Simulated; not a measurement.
# SnY8O6, a composed functional: a self-consistent calculation at fixed positions

Program: an electronic-structure code (development build), plane waves with its own PAW datasets. The cell is a known structure type with other elements put in, at an estimated volume. It was generated, and needn't be a real material.

## Input

Lengths are in Å, energies in eV and positions fractional. Keys for the starting density, mixing and convergence are left out.

```yaml
crystal:
  lattice:
    - [3.32731, 5.763066, 0.0]
    - [-3.32731, 5.763066, 0.0]
    - [0.0, -3.842044, 6.197906]
  atoms:
    - { symbol: Sn, position: [0.0, 0.0, 0.0] }
    - { symbol: "Y", position: [0.44, 0.11, 0.33] }
    - { symbol: "Y", position: [0.78, 0.44, 0.33] }
    - { symbol: "Y", position: [0.11, 0.78, 0.33] }
    - { symbol: "Y", position: [0.56, 0.89, 0.67] }
    - { symbol: "Y", position: [0.22, 0.56, 0.67] }
    - { symbol: "Y", position: [0.89, 0.22, 0.67] }
    - { symbol: "Y", position: [0.33, 0.33, 0.99] }
    - { symbol: "Y", position: [0.67, 0.67, 0.01] }
    - { symbol: O, position: [0.393, 0.773, 0.249] }
    - { symbol: O, position: [0.083, 0.393, 0.249] }
    - { symbol: O, position: [0.773, 0.083, 0.249] }
    - { symbol: O, position: [0.607, 0.227, 0.751] }
    - { symbol: O, position: [0.917, 0.607, 0.751] }
    - { symbol: O, position: [0.227, 0.917, 0.751] }
kpoints:
  mp_grid: { grid: [3, 3, 3], shift: [0.0, 0.0, 0.5] }
magnetization:
  spin_polarized: false
scf:
  occupations: { method: fermi_dirac }
  lower_state_search: "off"
hamiltonian:
  pseudopotentials: { kind: paw }
  xc: { exchange: { slater: 0.8, pbe: 0.2 }, correlation: pbe }
basis:
  ecutwfc: 420
```

## Result

- Free energy: -39029.3935 eV per cell, -2601.9596 eV per atom (its zero depends on the PAW datasets)
- Energy extrapolated to zero smearing: -39029.2223 eV per cell
- Valence electrons: 138
- k-points at the start of the run: 6
- Spin: not polarised

Electrons near each atom are the smooth valence density's integral over a sphere (radii in Å: Sn 1.40, Y 1.40, O 0.95). The spheres may overlap, only waves up to 11 Å⁻¹ are summed, and the values aren't ionic charges.

| Atom | Electrons |
|---|---|
| Sn 1 | 12.37 |
| Y 2 | 9.30 |
| Y 3 | 9.30 |
| Y 4 | 9.30 |
| Y 5 | 9.30 |
| Y 6 | 9.30 |
| Y 7 | 9.30 |
| Y 8 | 9.15 |
| Y 9 | 9.15 |
| O 10 | 5.61 |
| O 11 | 5.61 |
| O 12 | 5.61 |
| O 13 | 5.61 |
| O 14 | 5.61 |
| O 15 | 5.61 |

Long-wave Fourier components of the smooth valence density, as its integral over the cell times exp(-iG·r), in electrons:

| h k l | d, Å | Re | Im |
|---|---|---|---|
| 0 0 1 | 6.198 | 4.15 | 0.00 |
| 0 1 0 | 5.505 | 6.39 | 0.00 |
| 1 0 0 | 5.505 | 6.39 | 0.00 |
| 1 1 -1 | 5.505 | 6.39 | 0.00 |
| 0 1 -1 | 4.898 | 4.02 | 0.00 |
| 1 0 -1 | 4.898 | 4.02 | 0.00 |
| 1 1 0 | 4.898 | 4.02 | 0.00 |
| 0 1 1 | 3.618 | 2.29 | 0.00 |
| 1 0 1 | 3.618 | 2.29 | 0.00 |
| 1 1 -2 | 3.618 | 2.29 | 0.00 |
| 1 -1 0 | 3.327 | -10.7 | 0.00 |
| 1 2 -1 | 3.327 | -10.7 | 0.00 |
| 2 1 -1 | 3.327 | -10.7 | 0.00 |
| 1 1 1 | 3.125 | -0.49 | 0.00 |

This state isn't known to be the ground state.
